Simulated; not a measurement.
# Sr2TeTaO6, a composed functional: a self-consistent calculation at fixed positions

Program: an electronic-structure code (development build), plane waves with its own PAW datasets. The cell is a known structure type with other elements put in, at an estimated volume. It was generated, and needn't be a real material.

## Input

Lengths are in Å, energies in eV and positions fractional. Keys for the starting density, mixing and convergence are left out.

```yaml
crystal:
  lattice:
    - [0.0, 5.824033, 0.0]
    - [5.824033, 0.0, 0.0]
    - [2.912016, 2.912016, -4.123485]
  atoms:
    - { symbol: Sr, position: [0.75, 0.25, 0.5] }
    - { symbol: Sr, position: [0.25, 0.75, 0.5] }
    - { symbol: Te, position: [0.0, 0.0, 0.0] }
    - { symbol: Ta, position: [0.5, 0.5, 0.0] }
    - { symbol: O, position: [0.2499, 0.2499, 0.5002] }
    - { symbol: O, position: [0.7501, 0.7501, 0.4998] }
    - { symbol: O, position: [0.2327, 0.2671, 0.0] }
    - { symbol: O, position: [0.2671, 0.7673, 0.0] }
    - { symbol: O, position: [0.7673, 0.7329, 0.0] }
    - { symbol: O, position: [0.7329, 0.2327, 0.0] }
kpoints:
  mp_grid: { grid: [4, 4, 5], shift: [0.0, 0.0, 0.0] }
magnetization:
  spin_polarized: false
scf:
  occupations: { method: fermi_dirac }
  lower_state_search: "off"
hamiltonian:
  pseudopotentials: { kind: paw }
  xc: { exchange: b88, correlation: pbe }
basis:
  ecutwfc: 420
```

## Result

- Free energy: -27502.4214 eV per cell, -2750.2421 eV per atom (its zero depends on the PAW datasets)
- Energy extrapolated to zero smearing: -27502.3363 eV per cell
- Valence electrons: 85
- k-points at the start of the run: 42
- Spin: not polarised

Electrons near each atom are the smooth valence density's integral over a sphere (radii in Å: Sr 1.40, Te 1.40, Ta 1.40, O 0.95). The spheres may overlap, only waves up to 11 Å⁻¹ are summed, and the values aren't ionic charges.

| Atom | Electrons |
|---|---|
| Sr 1 | 7.98 |
| Sr 2 | 7.98 |
| Te 3 | 14.58 |
| Ta 4 | 11.61 |
| O 5 | 5.74 |
| O 6 | 5.74 |
| O 7 | 5.74 |
| O 8 | 5.74 |
| O 9 | 5.74 |
| O 10 | 5.74 |

Long-wave Fourier components of the smooth valence density, as its integral over the cell times exp(-iG·r), in electrons:

| h k l | d, Å | Re | Im |
|---|---|---|---|
| 0 1 1 | 4.757 | 2.89 | 0.00 |
| 0 1 0 | 4.757 | 2.89 | 0.00 |
| 1 0 0 | 4.757 | 2.89 | 0.00 |
| 1 0 1 | 4.757 | 2.89 | 0.00 |
| 0 0 1 | 4.123 | 18.1 | 0.00 |
| 1 -1 0 | 4.118 | 17.8 | 0.00 |
| 1 1 1 | 4.118 | 17.8 | 0.00 |
| 1 -1 -1 | 2.914 | 15.1 | 0.00 |
| 1 1 0 | 2.914 | 15.1 | 0.00 |
| 1 1 2 | 2.914 | 15.1 | 0.00 |
| 1 -1 1 | 2.914 | 15.1 | 0.00 |
| 0 2 1 | 2.912 | 15.7 | 0.00 |
| 2 0 1 | 2.912 | 15.7 | 0.00 |
| 0 1 2 | 2.486 | 2.70 | 0.00 |

This state isn't known to be the ground state.
